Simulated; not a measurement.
# CeB6, PBE: a self-consistent calculation at fixed positions

Program: an electronic-structure code (development build), plane waves with its own PAW datasets. The cell matches entry 2103134 of the Crystallography Open Database, at 0.964 times its volume per atom.

## Input

Lengths are in Å, energies in eV and positions fractional. Keys for the starting density, mixing and convergence are left out.

```yaml
crystal:
  lattice:
    - [4.08796705, 0.0, 0.0]
    - [0.0, 4.08796705, 0.0]
    - [0.0, 0.0, 4.08796705]
  atoms:
    - { symbol: Ce, position: [0.5, 0.5, 0.5], spin: 1.0 }
    - { symbol: B, position: [0.0, 0.0, 0.2972] }
    - { symbol: B, position: [0.0, 0.0, 0.7028] }
    - { symbol: B, position: [0.2972, 0.0, 0.0] }
    - { symbol: B, position: [0.7028, 0.0, 0.0] }
    - { symbol: B, position: [0.0, 0.2972, 0.0] }
    - { symbol: B, position: [0.0, 0.7028, 0.0] }
kpoints:
  mp_grid: { grid: [5, 5, 5], shift: [0.5, 0.5, 0.5] }
magnetization:
  spin_polarized: true
scf:
  occupations: { method: methfessel_paxton, width: 0.016 }
hamiltonian:
  pseudopotentials: { kind: paw }
  xc: pbe
basis:
  ecutwfc: 420
```

## Result

- Free energy: -7514.5855 eV per cell, -1073.5122 eV per atom (its zero depends on the PAW datasets)
- Energy extrapolated to zero smearing: -7514.5856 eV per cell
- Valence electrons: 30
- k-points at the start of the run: 10
- Spin: collinear
- Total spin moment of the cell: about 0.3 μB

Electrons near each atom are the smooth valence density's integral over a sphere (radii in Å: Ce 1.40, B 1.15). The spheres may overlap, only waves up to 11 Å⁻¹ are summed, and the values aren't ionic charges. The spin moments are the program's own, from other spheres that don't overlap.

| Atom | Electrons | Spin moment, μB |
|---|---|---|
| Ce 1 | 9.30 | 0.23 |
| B 2 | 3.73 | 0.00 |
| B 3 | 3.73 | 0.00 |
| B 4 | 3.73 | 0.00 |
| B 5 | 3.73 | 0.00 |
| B 6 | 3.73 | 0.00 |
| B 7 | 3.73 | 0.00 |

Long-wave Fourier components of the smooth valence density, as its integral over the cell times exp(-iG·r), in electrons:

| h k l | d, Å | Re | Im |
|---|---|---|---|
| 0 0 1 | 4.088 | 0.03 | 0.00 |
| 0 1 0 | 4.088 | 0.03 | 0.00 |
| 1 0 0 | 4.088 | 0.03 | 0.00 |
| 0 1 1 | 2.891 | 5.37 | 0.00 |
| 0 1 -1 | 2.891 | 5.37 | 0.00 |
| 1 0 1 | 2.891 | 5.37 | 0.00 |
| 1 0 -1 | 2.891 | 5.37 | 0.00 |
| 1 1 0 | 2.891 | 5.37 | 0.00 |
| 1 -1 0 | 2.891 | 5.37 | 0.00 |
| 1 1 1 | 2.360 | -4.39 | 0.00 |
| 1 1 -1 | 2.360 | -4.39 | 0.00 |
| 1 -1 1 | 2.360 | -4.39 | 0.00 |
| 1 -1 -1 | 2.360 | -4.39 | 0.00 |
| 0 0 2 | 2.044 | 3.12 | 0.00 |

This state isn't known to be the ground state. An open f shell has many self-consistent states, and a run often ends in a higher one.
